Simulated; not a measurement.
# ReSc, PBE: a self-consistent calculation at fixed positions

Program: an electronic-structure code (development build), plane waves with its own PAW datasets. The cell is a known structure type with other elements put in, then strained and with its atoms displaced. It was generated, and needn't be a real material.

## Input

Lengths are in Å, energies in eV and positions fractional. Keys for the starting density, mixing and convergence are left out.

```yaml
crystal:
  lattice:
    - [3.267063, -0.004763, 0.011089]
    - [-0.004763, 3.280376, -0.001138]
    - [0.011089, -0.001138, 3.262716]
  atoms:
    - { symbol: Re, position: [0.027578, 0.969475, 0.006397] }
    - { symbol: Sc, position: [0.553727, 0.400898, 0.406835] }
kpoints:
  mp_grid: { grid: [6, 6, 6], shift: [0.5, 0.5, 0.5] }
magnetization:
  spin_polarized: false
scf:
  occupations: { method: fermi_dirac }
  lower_state_search: "off"
hamiltonian:
  pseudopotentials: { kind: paw }
  xc: pbe
basis:
  ecutwfc: 420
```

## Result

- Free energy: -13002.8359 eV per cell, -6501.4179 eV per atom (its zero depends on the PAW datasets)
- Energy extrapolated to zero smearing: -13002.7764 eV per cell
- Valence electrons: 26
- k-points at the start of the run: 108
- Spin: not polarised

Electrons near each atom are the smooth valence density's integral over a sphere (radii in Å: Re 1.40, Sc 1.40). The spheres may overlap, only waves up to 11 Å⁻¹ are summed, and the values aren't ionic charges.

| Atom | Electrons |
|---|---|
| Re 1 | 13.66 |
| Sc 2 | 10.09 |

Long-wave Fourier components of the smooth valence density, as its integral over the cell times exp(-iG·r), in electrons:

| h k l | d, Å | Re | Im |
|---|---|---|---|
| 0 1 0 | 3.280 | 3.28 | -2.32 |
| 1 0 0 | 3.267 | 2.39 | 0.73 |
| 0 0 1 | 3.263 | 3.27 | -4.19 |
| 1 -1 0 | 2.318 | 8.28 | -6.09 |
| 1 0 1 | 2.317 | 10.5 | -0.04 |
| 0 1 -1 | 2.314 | 10.6 | 1.54 |
| 0 1 1 | 2.312 | 7.49 | 5.44 |
| 1 1 0 | 2.312 | 10.5 | 1.48 |
| 1 0 -1 | 2.301 | 8.67 | -4.64 |
| 1 -1 1 | 1.895 | 0.24 | -0.24 |
| 1 1 1 | 1.890 | 1.62 | -2.94 |
| 1 -1 -1 | 1.885 | 3.69 | 2.44 |
| 1 1 -1 | 1.882 | 0.45 | 1.33 |
| 0 2 0 | 1.640 | 3.61 | 3.84 |

This state isn't known to be the ground state.
